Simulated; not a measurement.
# CH4, BLYP: a self-consistent calculation at fixed positions

Program: an electronic-structure code (development build), plane waves with its own PAW datasets. The system is an isolated atom, molecule or cluster in a periodic box.

## Input

Lengths are in Å, energies in eV and positions fractional. Keys for the starting density, mixing and convergence are left out.

```yaml
crystal:
  lattice:
    - [12.860578, 0.0, 0.0]
    - [0.0, 12.912387, 0.0]
    - [0.0, 0.0, 13.111519]
  atoms:
    - { symbol: C, position: [0.474596531, 0.482257781, 0.49831513] }
    - { symbol: H, position: [0.558070527, 0.475266738, 0.501266597] }
    - { symbol: H, position: [0.441929473, 0.4506307, 0.566528622] }
    - { symbol: H, position: [0.454559307, 0.559843703, 0.491318902] }
    - { symbol: H, position: [0.446088826, 0.440156297, 0.433471378] }
kpoints:
  mp_grid: { grid: [1, 1, 1], shift: [0.0, 0.0, 0.0] }
magnetization:
  spin_polarized: false
scf:
  occupations: { method: fermi_dirac }
  lower_state_search: "off"
hamiltonian:
  pseudopotentials: { kind: paw }
  xc: blyp
basis:
  ecutwfc: 420
```

## Result

- Free energy: -316.6735 eV per cell, -63.3347 eV per atom (its zero depends on the PAW datasets)
- Energy extrapolated to zero smearing: -316.6735 eV per cell
- Valence electrons: 8
- k-points at the start of the run: 1
- Spin: not polarised

Electrons near each atom are the smooth valence density's integral over a sphere (radii in Å: C 1.06, H 0.66). The spheres may overlap, only waves up to 11 Å⁻¹ are summed, and the values aren't ionic charges.

| Atom | Electrons |
|---|---|
| C 1 | 4.70 |
| H 2 | 0.89 |
| H 3 | 0.90 |
| H 4 | 0.94 |
| H 5 | 0.90 |

Long-wave Fourier components of the smooth valence density, as its integral over the cell times exp(-iG·r), in electrons:

| h k l | d, Å | Re | Im |
|---|---|---|---|
| 0 0 1 | 13.111 | -7.63 | -0.09 |
| 0 1 0 | 12.912 | -7.57 | -0.88 |
| 1 0 0 | 12.861 | -7.52 | -1.21 |
| 0 1 1 | 9.200 | 7.22 | 0.88 |
| 0 1 -1 | 9.200 | 7.25 | 0.74 |
| 1 0 1 | 9.181 | 7.17 | 1.22 |
| 1 0 -1 | 9.181 | 7.20 | 1.05 |
| 1 1 0 | 9.112 | 7.00 | 1.95 |
| 1 -1 0 | 9.112 | 7.27 | 0.31 |
| 1 1 1 | 7.482 | -6.68 | -1.88 |
| 1 1 -1 | 7.482 | -6.71 | -1.74 |
| 1 -1 1 | 7.482 | -6.93 | -0.37 |
| 1 -1 -1 | 7.482 | -6.93 | -0.23 |
| 0 0 2 | 6.556 | 6.64 | 0.16 |

This state isn't known to be the ground state.
